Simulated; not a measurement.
# NaNiTm2F11, PBE: a self-consistent calculation at fixed positions

Program: an electronic-structure code (development build), plane waves with its own PAW datasets. The cell is a known structure type with other elements put in, then strained and with its atoms displaced. It was generated, and needn't be a real material.

## Input

Lengths are in Å, energies in eV and positions fractional. Keys for the starting density, mixing and convergence are left out.

```yaml
crystal:
  lattice:
    - [4.756969, 3.533315, 0.006112]
    - [4.752782, -3.527668, 0.000587]
    - [3.595503, -0.003586, -7.296249]
  atoms:
    - { symbol: Na, position: [0.980434, 0.032326, 0.995318] }
    - { symbol: Ni, position: [0.008806, 0.982771, 0.504317] }
    - { symbol: Tm, position: [0.51296, 0.51949, 0.751999] }
    - { symbol: Tm, position: [0.482639, 0.496428, 0.231192] }
    - { symbol: F, position: [0.498299, 0.492531, 0.510493] }
    - { symbol: F, position: [0.323456, 0.655911, 0.009395] }
    - { symbol: F, position: [0.670619, 0.339295, 0.995671] }
    - { symbol: F, position: [0.24316, 0.246529, 0.35784] }
    - { symbol: F, position: [0.753763, 0.757071, 0.630209] }
    - { symbol: F, position: [0.261432, 0.263697, 0.902261] }
    - { symbol: F, position: [0.712336, 0.726182, 0.10825] }
    - { symbol: F, position: [0.218272, 0.819568, 0.677654] }
    - { symbol: F, position: [0.175233, 0.761013, 0.316911] }
    - { symbol: F, position: [0.789637, 0.190895, 0.309419] }
    - { symbol: F, position: [0.820757, 0.231528, 0.685715] }
kpoints:
  mp_grid: { grid: [4, 4, 3], shift: [0.0, 0.0, 0.5] }
magnetization:
  spin_polarized: false
scf:
  occupations: { method: fermi_dirac }
  lower_state_search: "off"
hamiltonian:
  pseudopotentials: { kind: paw }
  xc: pbe
basis:
  ecutwfc: 420
```

## Result

- Free energy: -42049.2559 eV per cell, -2803.2837 eV per atom (its zero depends on the PAW datasets)
- Energy extrapolated to zero smearing: -42048.6797 eV per cell
- Valence electrons: 150
- k-points at the start of the run: 26
- Spin: not polarised

Electrons near each atom are the smooth valence density's integral over a sphere (radii in Å: Na 1.40, Ni 1.38, Tm 1.40, F 0.96). The spheres may overlap, only waves up to 11 Å⁻¹ are summed, and the values aren't ionic charges.

| Atom | Electrons |
|---|---|
| Na 1 | 8.28 |
| Ni 2 | 16.97 |
| Tm 3 | 21.02 |
| Tm 4 | 21.14 |
| F 5 | 6.71 |
| F 6 | 6.70 |
| F 7 | 6.71 |
| F 8 | 6.65 |
| F 9 | 6.68 |
| F 10 | 6.63 |
| F 11 | 6.68 |
| F 12 | 6.66 |
| F 13 | 6.65 |
| F 14 | 6.61 |
| F 15 | 6.64 |

Long-wave Fourier components of the smooth valence density, as its integral over the cell times exp(-iG·r), in electrons:

| h k l | d, Å | Re | Im |
|---|---|---|---|
| 0 0 1 | 7.299 | -7.80 | 0.18 |
| 1 0 0 | 5.445 | -20.9 | -0.80 |
| 0 1 0 | 5.435 | -24.1 | 1.39 |
| 0 1 1 | 5.104 | -18.5 | -2.97 |
| 1 0 1 | 5.104 | -20.6 | 1.60 |
| 1 1 1 | 4.696 | -0.53 | -1.03 |
| 1 1 0 | 4.267 | 76.5 | -1.98 |
| 1 0 -1 | 3.874 | -9.33 | 1.02 |
| 0 1 -1 | 3.868 | -11.0 | -5.18 |
| 1 1 2 | 3.693 | -17.4 | -3.46 |
| 0 0 2 | 3.649 | -8.98 | -5.98 |
| 1 -1 0 | 3.530 | 58.4 | 2.76 |
| 0 1 2 | 3.525 | 60.6 | 2.73 |
| 1 0 2 | 3.522 | 57.7 | 5.01 |

This state isn't known to be the ground state.
